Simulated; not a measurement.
# TiS2Li, PBE: a self-consistent calculation at fixed positions

Program: an electronic-structure code (development build), plane waves with its own PAW datasets. The cell is strained, with displaced atoms. It was generated, and needn't be a real material.

## Input

Lengths are in Å, energies in eV and positions fractional. Keys for the starting density, mixing and convergence are left out.

```yaml
crystal:
  lattice:
    - [3.453839, -0.026199, 0.005771]
    - [-1.749609, 2.90372, -0.02635]
    - [0.009651, -0.045309, 5.835776]
  atoms:
    - { symbol: Ti, position: [0.972297, 0.006589, 0.049353] }
    - { symbol: S, position: [0.34374, 0.728497, 0.226565] }
    - { symbol: S, position: [0.66617, 0.267909, 0.74461] }
    - { symbol: Li, position: [0.98458, 0.046517, 0.508715] }
kpoints:
  mp_grid: { grid: [6, 6, 3], shift: [0.0, 0.0, 0.5] }
magnetization:
  spin_polarized: false
scf:
  occupations: { method: fermi_dirac }
  lower_state_search: "off"
hamiltonian:
  pseudopotentials: { kind: paw }
  xc: pbe
basis:
  ecutwfc: 420
```

## Result

- Free energy: -4512.6272 eV per cell, -1128.1568 eV per atom (its zero depends on the PAW datasets)
- Energy extrapolated to zero smearing: -4512.5783 eV per cell
- Valence electrons: 27
- k-points at the start of the run: 56
- Spin: not polarised

Electrons near each atom are the smooth valence density's integral over a sphere (radii in Å: Ti 1.40, S 1.32, Li 1.40). The spheres may overlap, only waves up to 11 Å⁻¹ are summed, and the values aren't ionic charges.

| Atom | Electrons |
|---|---|
| Ti 1 | 11.47 |
| S 2 | 5.81 |
| S 3 | 5.40 |
| Li 4 | 3.24 |

Long-wave Fourier components of the smooth valence density, as its integral over the cell times exp(-iG·r), in electrons:

| h k l | d, Å | Re | Im |
|---|---|---|---|
| 0 0 1 | 5.835 | 7.78 | -2.86 |
| 1 -1 0 | 2.985 | 4.70 | 2.49 |
| 1 0 0 | 2.945 | 6.21 | 1.53 |
| 0 0 2 | 2.918 | 2.60 | -5.33 |
| 0 1 0 | 2.890 | 8.26 | -0.83 |
| 1 -1 1 | 2.669 | 7.38 | -1.07 |
| 1 -1 -1 | 2.646 | 1.31 | 2.95 |
| 1 0 -1 | 2.635 | 7.37 | 2.34 |
| 1 0 1 | 2.623 | 1.12 | -1.17 |
| 0 1 -1 | 2.606 | 0.55 | 2.50 |
| 0 1 1 | 2.574 | 8.19 | -1.22 |
| 1 -1 2 | 2.098 | 7.86 | -1.40 |
| 1 0 -2 | 2.078 | 6.24 | 3.71 |
| 1 -1 -2 | 2.075 | 5.94 | 4.11 |

This state isn't known to be the ground state.
